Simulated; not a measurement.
# Ag2AsKO4, PBE with spin-orbit coupling: a self-consistent calculation at fixed positions

Program: an electronic-structure code (development build), plane waves with its own PAW datasets. The cell is strained, with displaced atoms. It was generated, and needn't be a real material.

## Input

Lengths are in Å, energies in eV and positions fractional. Keys for the starting density, mixing and convergence are left out.

```yaml
crystal:
  lattice:
    - [-3.058958, 2.883107, 3.479315]
    - [2.996134, -2.970414, 3.499724]
    - [3.009308, 2.920764, -3.552095]
  atoms:
    - { symbol: Ag, position: [0.283955, 0.765076, 0.527273] }
    - { symbol: Ag, position: [0.773947, 0.261839, 0.504111] }
    - { symbol: As, position: [0.983455, 0.009507, 0.971628] }
    - { symbol: K, position: [0.485594, 0.508286, 0.963973] }
    - { symbol: O, position: [0.011078, 0.685813, 0.018804] }
    - { symbol: O, position: [0.294862, 0.265382, 0.331285] }
    - { symbol: O, position: [0.679648, 0.019292, 0.997996] }
    - { symbol: O, position: [0.953569, 0.966503, 0.655102] }
kpoints:
  mp_grid: { grid: [4, 4, 4], shift: [0.0, 0.0, 0.5] }
magnetization:
  noncollinear: true
  spin_orbit: true
scf:
  occupations: { method: gaussian, width: 0.0296 }
hamiltonian:
  pseudopotentials: { kind: paw_fr }
  xc: pbe
basis:
  ecutwfc: 420
```

## Result

- Free energy: -23846.4616 eV per cell, -2980.8077 eV per atom (its zero depends on the PAW datasets)
- Energy extrapolated to zero smearing: -23846.4616 eV per cell
- Valence electrons: 86
- k-points at the start of the run: 32
- Spin: spinor wavefunctions, with every site's spin moment under 0.01 μB

Electrons near each atom are the smooth valence density's integral over a sphere (radii in Å: Ag 1.40, As 1.40, K 1.40, O 0.95). The spheres may overlap, only waves up to 11 Å⁻¹ are summed, and the values aren't ionic charges.

| Atom | Electrons |
|---|---|
| Ag 1 | 18.02 |
| Ag 2 | 17.97 |
| As 3 | 16.75 |
| K 4 | 7.88 |
| O 5 | 5.59 |
| O 6 | 5.78 |
| O 7 | 5.74 |
| O 8 | 5.85 |

Long-wave Fourier components of the smooth valence density, as its integral over the cell times exp(-iG·r), in electrons:

| h k l | d, Å | Re | Im |
|---|---|---|---|
| 1 0 -1 | 4.592 | 10.8 | 1.39 |
| 0 1 -1 | 4.517 | 12.7 | 0.27 |
| 0 1 0 | 4.511 | 13.5 | -0.30 |
| 1 0 0 | 4.407 | 10.9 | 1.63 |
| 1 -1 0 | 4.208 | -7.23 | 4.95 |
| 0 0 1 | 4.137 | -7.51 | 5.64 |
| 1 1 -1 | 3.488 | -14.6 | 1.55 |
| 1 -1 -1 | 3.002 | 32.6 | -0.56 |
| 1 -1 1 | 2.901 | 27.4 | 0.18 |
| 1 1 -2 | 2.708 | 32.8 | 6.42 |
| 0 2 -1 | 2.693 | 38.3 | -18.2 |
| 2 0 -1 | 2.678 | 37.1 | -17.6 |
| 1 1 0 | 2.628 | 32.5 | 5.69 |
| 2 -1 -1 | 2.510 | 4.23 | -9.78 |

This state isn't known to be the ground state.
